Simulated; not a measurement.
# Cs4P6, a composed functional: a self-consistent calculation at fixed positions

Program: an electronic-structure code (development build), plane waves with its own PAW datasets. The cell matches entry 1539583 of the Crystallography Open Database, at 1.010 times its volume per atom.

## Input

Lengths are in Å, energies in eV and positions fractional. Keys for the starting density, mixing and convergence are left out.

```yaml
crystal:
  lattice:
    - [-5.002497, 0.0, 4.734613]
    - [5.002497, 0.0, 4.734613]
    - [0.0, 7.524313, 4.734613]
  atoms:
    - { symbol: Cs, position: [0.75, 0.25, 0.5] }
    - { symbol: Cs, position: [0.25, 0.75, 0.5] }
    - { symbol: P, position: [0.1246, 0.1246, 0.1424] }
    - { symbol: P, position: [0.267, 0.267, 0.8576] }
    - { symbol: P, position: [0.8754, 0.8754, 0.8576] }
    - { symbol: P, position: [0.733, 0.733, 0.1424] }
    - { symbol: P, position: [0.8565, 0.8565, 0.287] }
    - { symbol: P, position: [0.1435, 0.1435, 0.713] }
    - { symbol: Cs, position: [0.71227, 0.28773, 0.0] }
    - { symbol: Cs, position: [0.28773, 0.71227, 0.0] }
kpoints:
  mp_grid: { grid: [3, 3, 3], shift: [0.5, 0.5, 0.5] }
magnetization:
  spin_polarized: false
scf:
  occupations: { method: fermi_dirac, width: 0.0195 }
  lower_state_search: "off"
hamiltonian:
  pseudopotentials: { kind: paw }
  xc:
    exchange: { pbe: { weight: 1.0, kappa: 0.734, mu: 0.1949 } }
    correlation: pbe
basis:
  ecutwfc: 420
```

## Result

- Free energy: -27091.5668 eV per cell, -2709.1567 eV per atom (its zero depends on the PAW datasets)
- Energy extrapolated to zero smearing: -27091.5668 eV per cell
- Valence electrons: 66
- k-points at the start of the run: 8
- Spin: not polarised

Electrons near each atom are the smooth valence density's integral over a sphere (radii in Å: Cs 1.40, P 1.39). The spheres may overlap, only waves up to 11 Å⁻¹ are summed, and the values aren't ionic charges.

| Atom | Electrons |
|---|---|
| Cs 1 | 6.69 |
| Cs 2 | 6.69 |
| P 3 | 4.73 |
| P 4 | 4.73 |
| P 5 | 4.73 |
| P 6 | 4.73 |
| P 7 | 4.71 |
| P 8 | 4.71 |
| Cs 9 | 6.70 |
| Cs 10 | 6.70 |

Long-wave Fourier components of the smooth valence density, as its integral over the cell times exp(-iG·r), in electrons:

| h k l | d, Å | Re | Im |
|---|---|---|---|
| 0 0 1 | 7.524 | 8.92 | 0.00 |
| 0 1 0 | 6.255 | 6.71 | 0.00 |
| 0 1 1 | 6.255 | 6.71 | 0.00 |
| 1 0 0 | 6.255 | 6.71 | 0.00 |
| 1 0 1 | 6.255 | 6.71 | 0.00 |
| 1 -1 0 | 5.003 | -0.89 | 0.00 |
| 1 1 1 | 4.735 | -3.99 | 0.00 |
| 1 -1 1 | 4.166 | 6.95 | 0.00 |
| 1 -1 -1 | 4.166 | 6.95 | 0.00 |
| 0 1 2 | 4.053 | -6.73 | 0.00 |
| 0 1 -1 | 4.053 | -6.73 | 0.00 |
| 1 0 2 | 4.053 | -6.73 | 0.00 |
| 1 0 -1 | 4.053 | -6.73 | 0.00 |
| 1 1 0 | 4.007 | 11.6 | 0.00 |

This state isn't known to be the ground state.
